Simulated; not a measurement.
# Ba2Ir2Cl8, PBE: a self-consistent calculation at fixed positions

Program: an electronic-structure code (development build), plane waves with its own PAW datasets. The cell is a known structure type with other elements put in, at an estimated volume. It was generated, and needn't be a real material.

## Input

Lengths are in Å, energies in eV and positions fractional. Keys for the starting density, mixing and convergence are left out.

```yaml
crystal:
  lattice:
    - [5.071522, 0.0, 0.0]
    - [2.535761, -8.835626, 0.0]
    - [0.0, 0.0, -7.081914]
  atoms:
    - { symbol: Ba, position: [0.14581, 0.70838, 0.24417] }
    - { symbol: Ba, position: [0.85419, 0.29162, 0.74417] }
    - { symbol: Ir, position: [0.41216, 0.17568, 0.2805] }
    - { symbol: Ir, position: [0.58784, 0.82432, 0.7805] }
    - { symbol: Cl, position: [0.302, 0.396, 0.4826] }
    - { symbol: Cl, position: [0.698, 0.604, 0.9826] }
    - { symbol: Cl, position: [0.3329, 0.3342, 0.0107] }
    - { symbol: Cl, position: [0.6671, 0.6658, 0.5107] }
    - { symbol: Cl, position: [0.5243, 0.9514, 0.0939] }
    - { symbol: Cl, position: [0.4757, 0.0486, 0.5939] }
    - { symbol: Cl, position: [0.9202, 0.1596, 0.2853] }
    - { symbol: Cl, position: [0.0798, 0.8404, 0.7853] }
kpoints:
  mp_grid: { grid: [4, 2, 3], shift: [0.5, 0.5, 0.5] }
magnetization:
  spin_polarized: false
scf:
  occupations: { method: gaussian, width: 0.0112 }
  lower_state_search: "off"
hamiltonian:
  pseudopotentials: { kind: paw }
  xc: pbe
basis:
  ecutwfc: 420
```

## Result

- Free energy: -44420.3236 eV per cell, -3701.6936 eV per atom (its zero depends on the PAW datasets)
- Energy extrapolated to zero smearing: -44420.3236 eV per cell
- Valence electrons: 110
- k-points at the start of the run: 8
- Spin: not polarised

Electrons near each atom are the smooth valence density's integral over a sphere (radii in Å: Ba 1.40, Ir 1.40, Cl 1.28). The spheres may overlap, only waves up to 11 Å⁻¹ are summed, and the values aren't ionic charges.

| Atom | Electrons |
|---|---|
| Ba 1 | 7.27 |
| Ba 2 | 7.27 |
| Ir 3 | 15.89 |
| Ir 4 | 15.89 |
| Cl 5 | 6.26 |
| Cl 6 | 6.26 |
| Cl 7 | 6.27 |
| Cl 8 | 6.27 |
| Cl 9 | 6.29 |
| Cl 10 | 6.29 |
| Cl 11 | 6.24 |
| Cl 12 | 6.24 |

Long-wave Fourier components of the smooth valence density, as its integral over the cell times exp(-iG·r), in electrons:

| h k l | d, Å | Re | Im |
|---|---|---|---|
| 0 1 0 | 8.836 | 12.4 | 0.00 |
| 0 1 1 | 5.526 | -21.0 | 7.43 |
| 0 1 -1 | 5.526 | 21.0 | 7.43 |
| 1 0 0 | 4.875 | -25.6 | 0.00 |
| 1 1 0 | 4.875 | -25.6 | 0.00 |
| 0 2 0 | 4.418 | -23.7 | 0.00 |
| 1 0 1 | 4.015 | -17.0 | 3.05 |
| 1 0 -1 | 4.015 | 17.0 | 3.05 |
| 1 1 1 | 4.015 | 17.0 | -3.05 |
| 1 1 -1 | 4.015 | -17.0 | -3.05 |
| 1 -1 0 | 3.843 | 2.35 | 0.00 |
| 1 2 0 | 3.843 | 2.35 | 0.00 |
| 0 2 1 | 3.748 | -27.2 | 8.82 |
| 0 2 -1 | 3.748 | 27.2 | 8.82 |

This state isn't known to be the ground state.
